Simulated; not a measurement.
# CeN, B3LYP5: a self-consistent calculation at fixed positions

Program: an electronic-structure code (development build), plane waves with its own PAW datasets. The cell is a known structure type with other elements put in, at an estimated volume. It was generated, and needn't be a real material.

## Input

Lengths are in Å, energies in eV and positions fractional. Keys for the starting density, mixing and convergence are left out.

```yaml
crystal:
  lattice:
    - [0.0, 2.538594, 2.538594]
    - [2.538594, 0.0, 2.538594]
    - [2.538594, 2.538594, 0.0]
  atoms:
    - { symbol: Ce, position: [0.5, 0.5, 0.5] }
    - { symbol: "N", position: [0.0, 0.0, 0.0] }
kpoints:
  mp_grid: { grid: [4, 4, 4], shift: [0, 0, 0] }
magnetization:
  spin_polarized: false
scf:
  occupations: { method: methfessel_paxton, width: 0.0451 }
hamiltonian:
  pseudopotentials: { kind: paw }
  xc: b3lyp5
basis:
  ecutwfc: 420
```

## Result

The hybrid ran on the mesh above. Its free energy and density were then corrected to a 6×6×6 mesh, by adding the change that a BLYP run showed between the two meshes.

- Free energy: -6971.1181 eV per cell, -3485.5590 eV per atom (its zero depends on the PAW datasets)
- Valence electrons: 17
- k-points at the start of the run: 8
- Spin: not polarised

Electrons near each atom are the smooth valence density's integral over a sphere (radii in Å: Ce 1.40, N 1.02). The spheres may overlap, only waves up to 11 Å⁻¹ are summed, and the values aren't ionic charges.

| Atom | Electrons |
|---|---|
| Ce 1 | 9.34 |
| N 2 | 4.84 |

Long-wave Fourier components of the smooth valence density, as its integral over the cell times exp(-iG·r), in electrons:

| h k l | d, Å | Re | Im |
|---|---|---|---|
| 0 0 1 | 2.931 | -0.86 | 0.00 |
| 0 1 0 | 2.931 | -0.86 | 0.00 |
| 1 0 0 | 2.931 | -0.86 | 0.00 |
| 1 1 1 | 2.931 | -0.86 | 0.00 |
| 0 1 1 | 2.539 | 6.16 | 0.00 |
| 1 0 1 | 2.539 | 6.16 | 0.00 |
| 1 1 0 | 2.539 | 6.16 | 0.00 |
| 1 2 1 | 1.795 | 2.31 | 0.00 |
| 2 1 1 | 1.795 | 2.31 | 0.00 |
| 0 1 -1 | 1.795 | 2.31 | 0.00 |
| 1 0 -1 | 1.795 | 2.31 | 0.00 |
| 1 1 2 | 1.795 | 2.31 | 0.00 |
| 1 -1 0 | 1.795 | 2.31 | 0.00 |
| 0 1 2 | 1.531 | 1.20 | 0.00 |

This state isn't known to be the ground state.
